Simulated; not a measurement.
# Rh3SrB, a composed functional: a self-consistent calculation at fixed positions

Program: an electronic-structure code (development build), plane waves with its own PAW datasets. The cell is a known structure type with other elements put in, then strained and with its atoms displaced. It was generated, and needn't be a real material.

## Input

Lengths are in Å, energies in eV and positions fractional. Keys for the starting density, mixing and convergence are left out.

```yaml
crystal:
  lattice:
    - [4.407604, 0.074867, -0.010423]
    - [0.074867, 4.221902, -0.102137]
    - [-0.010423, -0.102137, 4.330414]
  atoms:
    - { symbol: Rh, position: [0.974073, 0.519813, 0.521449] }
    - { symbol: Rh, position: [0.504708, 0.955725, 0.487217] }
    - { symbol: Rh, position: [0.494079, 0.520752, 0.014155] }
    - { symbol: Sr, position: [0.010673, 0.981648, 0.996829] }
    - { symbol: B, position: [0.517446, 0.515622, 0.517054] }
kpoints:
  mp_grid: { grid: [4, 4, 4], shift: [0.5, 0.5, 0.5] }
magnetization:
  spin_polarized: false
scf:
  occupations: { method: gaussian, width: 0.1903 }
  lower_state_search: "off"
hamiltonian:
  pseudopotentials: { kind: paw }
  xc: { exchange: { b88: 0.68, rpw86: 0.32 }, correlation: pbe }
basis:
  ecutwfc: 420
```

## Result

- Free energy: -23008.6950 eV per cell, -4601.7390 eV per atom (its zero depends on the PAW datasets)
- Energy extrapolated to zero smearing: -23008.6406 eV per cell
- Valence electrons: 64
- k-points at the start of the run: 32
- Spin: not polarised

Electrons near each atom are the smooth valence density's integral over a sphere (radii in Å: Rh 1.40, Sr 1.40, B 1.15). The spheres may overlap, only waves up to 11 Å⁻¹ are summed, and the values aren't ionic charges.

| Atom | Electrons |
|---|---|
| Rh 1 | 16.32 |
| Rh 2 | 16.47 |
| Rh 3 | 16.31 |
| Sr 4 | 8.28 |
| B 5 | 3.42 |

Long-wave Fourier components of the smooth valence density, as its integral over the cell times exp(-iG·r), in electrons:

| h k l | d, Å | Re | Im |
|---|---|---|---|
| 1 0 0 | 4.406 | -9.09 | 1.91 |
| 0 0 1 | 4.327 | -8.74 | -0.11 |
| 0 1 0 | 4.216 | -9.15 | 8.04 |
| 1 1 0 | 3.100 | -4.48 | -4.31 |
| 0 1 -1 | 3.094 | -4.54 | -1.18 |
| 1 0 -1 | 3.092 | -4.28 | -6.28 |
| 1 0 1 | 3.082 | -4.81 | 0.24 |
| 1 -1 0 | 2.995 | -4.01 | 1.16 |
| 0 1 1 | 2.950 | -4.21 | -3.84 |
| 1 1 -1 | 2.566 | 30.1 | 3.39 |
| 1 -1 1 | 2.500 | 29.1 | -0.43 |
| 1 1 1 | 2.476 | 28.6 | 1.02 |
| 1 -1 -1 | 2.427 | 26.7 | 1.69 |
| 2 0 0 | 2.203 | 26.1 | 2.09 |

This state isn't known to be the ground state.
